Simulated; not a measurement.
# ClBi2O4Yb, PBE: a self-consistent calculation at fixed positions

Program: an electronic-structure code (development build), plane waves with its own PAW datasets. The cell is strained, with displaced atoms. It was generated, and needn't be a real material.

## Input

Lengths are in Å, energies in eV and positions fractional. Keys for the starting density, mixing and convergence are left out.

```yaml
crystal:
  lattice:
    - [3.800632, 0.011281, 0.003418]
    - [0.011281, 3.819222, -0.031312]
    - [0.00791, -0.072457, 8.84074]
  atoms:
    - { symbol: Cl, position: [0.964945, 0.030719, 0.503687] }
    - { symbol: Bi, position: [0.458436, 0.503062, 0.721799] }
    - { symbol: Bi, position: [0.581939, 0.546288, 0.260177] }
    - { symbol: O, position: [0.590878, 0.004196, 0.856187] }
    - { symbol: O, position: [0.054947, 0.505462, 0.828583] }
    - { symbol: O, position: [0.50614, 0.962569, 0.16037] }
    - { symbol: O, position: [0.032971, 0.562777, 0.144215] }
    - { symbol: Yb, position: [0.989548, 0.032294, 0.006272] }
kpoints:
  mp_grid: { grid: [5, 5, 2], shift: [0.0, 0.0, 0.0] }
magnetization:
  spin_polarized: false
scf:
  occupations: { method: fermi_dirac }
  lower_state_search: "off"
hamiltonian:
  pseudopotentials: { kind: paw }
  xc: pbe
basis:
  ecutwfc: 420
```

## Result

- Free energy: -41938.3852 eV per cell, -5242.2981 eV per atom (its zero depends on the PAW datasets)
- Energy extrapolated to zero smearing: -41938.2440 eV per cell
- Valence electrons: 85
- k-points at the start of the run: 26
- Spin: not polarised

Electrons near each atom are the smooth valence density's integral over a sphere (radii in Å: Cl 1.28, Bi 1.40, O 0.95, Yb 1.40). The spheres may overlap, only waves up to 11 Å⁻¹ are summed, and the values aren't ionic charges.

| Atom | Electrons |
|---|---|
| Cl 1 | 6.20 |
| Bi 2 | 13.18 |
| Bi 3 | 13.28 |
| O 4 | 5.72 |
| O 5 | 5.87 |
| O 6 | 5.87 |
| O 7 | 5.81 |
| Yb 8 | 22.28 |

Long-wave Fourier components of the smooth valence density, as its integral over the cell times exp(-iG·r), in electrons:

| h k l | d, Å | Re | Im |
|---|---|---|---|
| 0 0 1 | 8.840 | 25.9 | -0.71 |
| 0 0 2 | 4.420 | -3.63 | -4.43 |
| 0 1 0 | 3.819 | 4.02 | 1.47 |
| 1 0 0 | 3.801 | 5.64 | 4.72 |
| 0 1 -1 | 3.527 | 11.4 | 0.64 |
| 1 0 1 | 3.494 | 21.1 | 0.52 |
| 1 0 -1 | 3.489 | 10.3 | 0.73 |
| 0 1 1 | 3.485 | 20.6 | -2.93 |
| 0 0 3 | 2.947 | 1.07 | -1.62 |
| 0 1 -2 | 2.913 | 31.8 | -8.01 |
| 1 0 2 | 2.884 | 29.2 | 0.18 |
| 1 0 -2 | 2.879 | 34.6 | 0.36 |
| 0 1 2 | 2.866 | 35.6 | -5.97 |
| 1 1 0 | 2.702 | 14.8 | 0.12 |

This state isn't known to be the ground state.
